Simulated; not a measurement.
# Pt4La4Si4, a composed functional: a self-consistent calculation at fixed positions

Program: an electronic-structure code (development build), plane waves with its own PAW datasets. The cell is a known structure type with other elements put in, at an estimated volume. It was generated, and needn't be a real material.

## Input

Lengths are in Å, energies in eV and positions fractional. Keys for the starting density, mixing and convergence are left out.

```yaml
crystal:
  lattice:
    - [6.423381, 0.0, 0.0]
    - [0.0, 6.423381, 0.0]
    - [0.0, 0.0, 6.423381]
  atoms:
    - { symbol: Pt, position: [0.41819, 0.41819, 0.41819] }
    - { symbol: Pt, position: [0.08181, 0.58181, 0.91819] }
    - { symbol: Pt, position: [0.91819, 0.08181, 0.58181] }
    - { symbol: Pt, position: [0.58181, 0.91819, 0.08181] }
    - { symbol: La, position: [0.13207, 0.13207, 0.13207] }
    - { symbol: La, position: [0.36793, 0.86793, 0.63207] }
    - { symbol: La, position: [0.63207, 0.36793, 0.86793] }
    - { symbol: La, position: [0.86793, 0.63207, 0.36793] }
    - { symbol: Si, position: [0.83351, 0.83351, 0.83351] }
    - { symbol: Si, position: [0.66649, 0.16649, 0.33351] }
    - { symbol: Si, position: [0.33351, 0.66649, 0.16649] }
    - { symbol: Si, position: [0.16649, 0.33351, 0.66649] }
kpoints:
  mp_grid: { grid: [3, 3, 3], shift: [0.5, 0.5, 0.5] }
magnetization:
  spin_polarized: false
scf:
  occupations: { method: fermi_dirac }
  lower_state_search: "off"
hamiltonian:
  pseudopotentials: { kind: paw }
  xc: { exchange: { rpw86: 0.74, slater: 0.26 }, correlation: lyp }
basis:
  ecutwfc: 420
```

## Result

- Free energy: -77331.6283 eV per cell, -6444.3024 eV per atom (its zero depends on the PAW datasets)
- Energy extrapolated to zero smearing: -77331.4694 eV per cell
- Valence electrons: 132
- k-points at the start of the run: 4
- Spin: not polarised

Electrons near each atom are the smooth valence density's integral over a sphere (radii in Å: Pt 1.40, La 1.40, Si 1.40). The spheres may overlap, only waves up to 11 Å⁻¹ are summed, and the values aren't ionic charges.

| Atom | Electrons |
|---|---|
| Pt 1 | 17.30 |
| Pt 2 | 17.30 |
| Pt 3 | 17.30 |
| Pt 4 | 17.30 |
| La 5 | 8.21 |
| La 6 | 8.21 |
| La 7 | 8.21 |
| La 8 | 8.21 |
| Si 9 | 3.89 |
| Si 10 | 3.89 |
| Si 11 | 3.89 |
| Si 12 | 3.89 |

Long-wave Fourier components of the smooth valence density, as the integral over the cell of the density times exp(-iG·r), in electrons:

| h k l | d, Å | Re | Im |
|---|---|---|---|
| 0 1 1 | 4.542 | 0.00 | 15.2 |
| 0 1 -1 | 4.542 | 0.00 | 15.2 |
| 1 0 1 | 4.542 | 0.00 | 15.2 |
| 1 0 -1 | 4.542 | 0.00 | -15.2 |
| 1 1 0 | 4.542 | 0.00 | 15.2 |
| 1 -1 0 | 4.542 | 0.00 | 15.2 |
| 1 1 1 | 3.708 | -26.4 | 10.1 |
| 1 1 -1 | 3.708 | -26.4 | -10.1 |
| 1 -1 1 | 3.708 | -26.4 | -10.1 |
| 1 -1 -1 | 3.708 | -26.4 | 10.1 |
| 0 0 2 | 3.212 | 19.6 | 0.00 |
| 0 2 0 | 3.212 | 19.6 | 0.00 |
| 2 0 0 | 3.212 | 19.6 | 0.00 |
| 0 1 2 | 2.873 | 0.00 | -39.3 |

This state isn't known to be the ground state.
